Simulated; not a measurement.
# Ba4F16Zn4, r2SCAN: a self-consistent calculation at fixed positions

Program: an electronic-structure code (development build), plane waves with its own PAW datasets. The cell is a crystal's, with a point defect. It was generated, and needn't be a real material.

## Input

Lengths are in Å, energies in eV and positions fractional. Keys for the starting density, mixing and convergence are left out.

```yaml
crystal:
  lattice:
    - [8.338063, -0.037321, -0.009297]
    - [2.116839, -6.920557, 0.086396]
    - [0.006472, 0.071305, -5.700602]
  atoms:
    - { symbol: Ba, position: [0.434998, 0.300101, 0.5806] }
    - { symbol: Ba, position: [0.92434, 0.291029, 0.543835] }
    - { symbol: Ba, position: [0.090008, 0.724328, 0.082236] }
    - { symbol: Ba, position: [0.556459, 0.703189, 0.033893] }
    - { symbol: F, position: [0.232179, 0.166376, 0.02891] }
    - { symbol: Zn, position: [0.689885, 0.193728, 0.011994] }
    - { symbol: Zn, position: [0.310601, 0.824129, 0.52155] }
    - { symbol: Zn, position: [0.780278, 0.826697, 0.465086] }
    - { symbol: F, position: [0.145557, 0.412799, 0.782062] }
    - { symbol: F, position: [0.63338, 0.401653, 0.751144] }
    - { symbol: F, position: [0.329875, 0.64539, 0.262257] }
    - { symbol: F, position: [0.842808, 0.608163, 0.325295] }
    - { symbol: F, position: [0.178732, 0.342285, 0.280499] }
    - { symbol: F, position: [0.685647, 0.335618, 0.284958] }
    - { symbol: F, position: [0.347237, 0.631791, 0.7778] }
    - { symbol: F, position: [0.821017, 0.663876, 0.806653] }
    - { symbol: F, position: [0.268411, 0.042092, 0.646321] }
    - { symbol: F, position: [0.737929, 0.032325, 0.693801] }
    - { symbol: Zn, position: [0.253929, 0.965551, 0.152366] }
    - { symbol: F, position: [0.768793, 0.905567, 0.175547] }
    - { symbol: F, position: [0.465507, 0.156658, 0.99709] }
    - { symbol: F, position: [0.948647, 0.147307, 0.968687] }
    - { symbol: F, position: [0.062263, 0.834624, 0.538282] }
    - { symbol: F, position: [0.557703, 0.856185, 0.434717] }
kpoints:
  mp_grid: { grid: [3, 3, 3], shift: [0.0, 0.0, 0.0] }
magnetization:
  spin_polarized: false
scf:
  occupations: { method: cold, width: 0.2852 }
  lower_state_search: "off"
hamiltonian:
  pseudopotentials: { kind: paw }
  xc: r2scan
basis:
  ecutwfc: 500
```

## Result

- Free energy: -50134.1329 eV per cell, -2088.9222 eV per atom (its zero depends on the PAW datasets)
- Energy extrapolated to zero smearing: -50134.1533 eV per cell
- Valence electrons: 200
- k-points at the start of the run: 14
- Spin: not polarised

Electrons near each atom are the smooth valence density's integral over a sphere (radii in Å: Ba 1.40, F 0.96, Zn 1.40). The spheres may overlap, only waves up to 11 Å⁻¹ are summed, and the values aren't ionic charges.

| Atom | Electrons |
|---|---|
| Ba 1 | 7.49 |
| Ba 2 | 7.38 |
| Ba 3 | 7.48 |
| Ba 4 | 7.45 |
| F 5 | 6.83 |
| Zn 6 | 11.74 |
| Zn 7 | 12.62 |
| Zn 8 | 13.22 |
| F 9 | 6.71 |
| F 10 | 6.82 |
| F 11 | 6.83 |
| F 12 | 6.87 |
| F 13 | 6.70 |
| F 14 | 6.80 |
| F 15 | 6.79 |
| F 16 | 6.72 |
| F 17 | 6.83 |
| F 18 | 6.77 |
| Zn 19 | 12.43 |
| F 20 | 6.84 |
| F 21 | 6.76 |
| F 22 | 6.72 |
| F 23 | 6.72 |
| F 24 | 6.80 |

Long-wave Fourier components of the smooth valence density, as its integral over the cell times exp(-iG·r), in electrons:

| h k l | d, Å | Re | Im |
|---|---|---|---|
| 1 0 0 | 7.962 | -7.77 | -0.45 |
| 0 1 0 | 6.909 | 18.0 | 7.79 |
| 1 1 0 | 6.210 | 2.38 | -0.89 |
| 0 0 1 | 5.699 | -1.64 | -4.48 |
| 1 0 1 | 4.656 | -3.45 | -2.71 |
| 1 0 -1 | 4.613 | -1.69 | 0.64 |
| 1 -1 0 | 4.588 | -5.33 | -4.86 |
| 0 1 -1 | 4.452 | -9.89 | -18.4 |
| 0 1 1 | 4.343 | 13.3 | -31.5 |
| 1 1 -1 | 4.231 | 10.8 | -2.82 |
| 1 1 1 | 4.167 | 0.33 | 9.18 |
| 2 1 0 | 4.001 | -37.1 | -4.23 |
| 2 0 0 | 3.981 | -45.8 | 2.42 |
| 1 -1 1 | 3.613 | -2.66 | -0.94 |

This state isn't known to be the ground state.
